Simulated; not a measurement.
# HoSb, r2SCAN: a self-consistent calculation at fixed positions

Program: an electronic-structure code (development build), plane waves with its own PAW datasets. The cell is a known structure type with other elements put in, at an estimated volume. It was generated, and needn't be a real material.

## Input

Lengths are in Å, energies in eV and positions fractional. Keys for the starting density, mixing and convergence are left out.

```yaml
crystal:
  lattice:
    - [0.0, 3.095435, 3.095435]
    - [3.095435, 0.0, 3.095435]
    - [3.095435, 3.095435, 0.0]
  atoms:
    - { symbol: Ho, position: [0.0, 0.0, 0.0] }
    - { symbol: Sb, position: [0.5, 0.5, 0.5] }
kpoints:
  mp_grid: { grid: [5, 5, 5], shift: [0.0, 0.0, 0.0] }
magnetization:
  spin_polarized: false
scf:
  occupations: { method: methfessel_paxton, width: 0.0135 }
hamiltonian:
  pseudopotentials: { kind: paw }
  xc: r2scan
basis:
  ecutwfc: 500
```

## Result

- Free energy: -17829.1895 eV per cell, -8914.5947 eV per atom (its zero depends on the PAW datasets)
- Energy extrapolated to zero smearing: -17829.1893 eV per cell
- Valence electrons: 36
- k-points at the start of the run: 63 (the crystal's symmetry wasn't imposed)
- Spin: not polarised

Electrons near each atom are the smooth valence density's integral over a sphere (radii in Å: Ho 1.40, Sb 1.40). The spheres may overlap, only waves up to 11 Å⁻¹ are summed, and the values aren't ionic charges.

| Atom | Electrons |
|---|---|
| Ho 1 | 18.85 |
| Sb 2 | 13.32 |

Long-wave Fourier components of the smooth valence density, as its integral over the cell times exp(-iG·r), in electrons:

| h k l | d, Å | Re | Im |
|---|---|---|---|
| 0 0 1 | 3.574 | 4.79 | 0.00 |
| 0 1 0 | 3.574 | 4.79 | 0.00 |
| 1 0 0 | 3.574 | 4.79 | 0.00 |
| 1 1 1 | 3.574 | 4.79 | 0.00 |
| 0 1 1 | 3.095 | 22.9 | 0.00 |
| 1 0 1 | 3.095 | 22.9 | 0.00 |
| 1 1 0 | 3.095 | 22.9 | 0.00 |
| 0 1 -1 | 2.189 | 16.9 | 0.00 |
| 1 0 -1 | 2.189 | 16.9 | 0.00 |
| 1 1 2 | 2.189 | 16.9 | 0.00 |
| 1 2 1 | 2.189 | 16.9 | 0.00 |
| 1 -1 0 | 2.189 | 16.9 | 0.00 |
| 2 1 1 | 2.189 | 16.9 | 0.00 |
| 1 1 -1 | 1.867 | 3.33 | 0.00 |

This state isn't known to be the ground state.
